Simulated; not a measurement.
# K2Se4Nb2, r2SCAN: a self-consistent calculation at fixed positions

Program: an electronic-structure code (development build), plane waves with its own PAW datasets. The cell matches entry 1538427 of the Crystallography Open Database, at 1.006 times its volume per atom.

## Input

Lengths are in Å, energies in eV and positions fractional. Keys for the starting density, mixing and convergence are left out.

```yaml
crystal:
  lattice:
    - [3.486757, 0.0, 0.0]
    - [-1.743378, 3.019621, 0.0]
    - [0.0, 0.0, 17.073084]
  atoms:
    - { symbol: K, position: [0.0, 0.0, 0.0] }
    - { symbol: K, position: [0.0, 0.0, 0.5] }
    - { symbol: Se, position: [0.3333, 0.6667, 0.152] }
    - { symbol: Se, position: [0.6666, 0.3333, 0.652] }
    - { symbol: Se, position: [0.3333, 0.6667, 0.348] }
    - { symbol: Se, position: [0.6667, 0.3334, 0.848] }
    - { symbol: Nb, position: [0.0, 0.0, 0.25] }
    - { symbol: Nb, position: [0.0, 0.0, 0.75] }
kpoints:
  mp_grid: { grid: [6, 6, 1], shift: [0.0, 0.0, 0.0] }
magnetization:
  spin_polarized: false
scf:
  occupations: { method: gaussian, width: 0.0124 }
  lower_state_search: "off"
hamiltonian:
  pseudopotentials: { kind: paw }
  xc: r2scan
basis:
  ecutwfc: 500
```

## Result

- Free energy: -34133.8628 eV per cell, -4266.7328 eV per atom (its zero depends on the PAW datasets)
- Energy extrapolated to zero smearing: -34133.8628 eV per cell
- Valence electrons: 108
- k-points at the start of the run: 13
- Spin: not polarised

Electrons near each atom are the smooth valence density's integral over a sphere (radii in Å: K 1.40, Se 1.40, Nb 1.40). The spheres may overlap, only waves up to 11 Å⁻¹ are summed, and the values aren't ionic charges.

| Atom | Electrons |
|---|---|
| K 1 | 7.89 |
| K 2 | 7.89 |
| Se 3 | 15.24 |
| Se 4 | 15.24 |
| Se 5 | 15.24 |
| Se 6 | 15.24 |
| Nb 7 | 11.37 |
| Nb 8 | 11.37 |

Long-wave Fourier components of the smooth valence density, as its integral over the cell times exp(-iG·r), in electrons:

| h k l | d, Å | Re | Im |
|---|---|---|---|
| 0 0 2 | 8.537 | -27.8 | 0.00 |
| 0 0 4 | 4.268 | -9.96 | 0.00 |
| 1 0 0 | 3.020 | 1.81 | 0.00 |
| 0 1 0 | 3.020 | 1.81 | 0.00 |
| 1 -1 0 | 3.020 | 1.80 | -0.01 |
| 1 0 1 | 2.974 | -30.7 | 0.00 |
| 1 0 -1 | 2.974 | 30.7 | 0.01 |
| 0 1 1 | 2.974 | 30.7 | 0.00 |
| 0 1 -1 | 2.974 | -30.7 | 0.01 |
| 1 -1 1 | 2.974 | 30.7 | 0.01 |
| 1 -1 -1 | 2.974 | -30.7 | -0.01 |
| 1 0 2 | 2.847 | 3.95 | 0.01 |
| 1 0 -2 | 2.847 | 3.96 | 0.00 |
| 0 1 2 | 2.847 | 3.95 | -0.01 |

This state isn't known to be the ground state.
